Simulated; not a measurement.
# TbO2, PBE: a self-consistent calculation at fixed positions

Program: an electronic-structure code (development build), plane waves with its own PAW datasets. The cell matches entry 4124781 of the Crystallography Open Database, at 0.977 times its volume per atom.

## Input

Lengths are in Å, energies in eV and positions fractional. Keys for the starting density, mixing and convergence are left out.

```yaml
crystal:
  lattice:
    - [0.0, 2.586007, 2.586007]
    - [2.586007, 0.0, 2.586007]
    - [2.586007, 2.586007, 0.0]
  atoms:
    - { symbol: Tb, position: [0.0, 0.0, 0.0] }
    - { symbol: O, position: [0.25, 0.25, 0.25] }
    - { symbol: O, position: [0.75, 0.75, 0.75] }
kpoints:
  mp_grid: { grid: [6, 6, 6], shift: [0.0, 0.0, 0.0] }
magnetization:
  spin_polarized: false
scf:
  occupations: { method: fermi_dirac }
  lower_state_search: "off"
hamiltonian:
  pseudopotentials: { kind: paw }
  xc: pbe
basis:
  ecutwfc: 420
```

## Result

- Free energy: -11076.8383 eV per cell, -3692.2794 eV per atom (its zero depends on the PAW datasets)
- Energy extrapolated to zero smearing: -11076.5887 eV per cell
- Valence electrons: 31
- k-points at the start of the run: 16
- Spin: not polarised

Electrons near each atom are the smooth valence density's integral over a sphere (radii in Å: Tb 1.40, O 0.95). The spheres may overlap, only waves up to 11 Å⁻¹ are summed, and the values aren't ionic charges.

| Atom | Electrons |
|---|---|
| Tb 1 | 17.21 |
| O 2 | 5.68 |
| O 3 | 5.68 |

Long-wave Fourier components of the smooth valence density, as its integral over the cell times exp(-iG·r), in electrons:

| h k l | d, Å | Re | Im |
|---|---|---|---|
| 0 0 1 | 2.986 | 11.6 | 0.00 |
| 0 1 0 | 2.986 | 11.6 | 0.00 |
| 1 0 0 | 2.986 | 11.6 | 0.00 |
| 1 1 1 | 2.986 | 11.6 | 0.00 |
| 0 1 1 | 2.586 | 2.12 | 0.00 |
| 1 0 1 | 2.586 | 2.12 | 0.00 |
| 1 1 0 | 2.586 | 2.12 | 0.00 |
| 1 2 1 | 1.829 | 11.9 | 0.00 |
| 2 1 1 | 1.829 | 11.9 | 0.00 |
| 0 1 -1 | 1.829 | 11.9 | 0.00 |
| 1 0 -1 | 1.829 | 11.9 | 0.00 |
| 1 1 2 | 1.829 | 11.9 | 0.00 |
| 1 -1 0 | 1.829 | 11.9 | 0.00 |
| 0 1 2 | 1.559 | 4.96 | 0.00 |

This state isn't known to be the ground state.
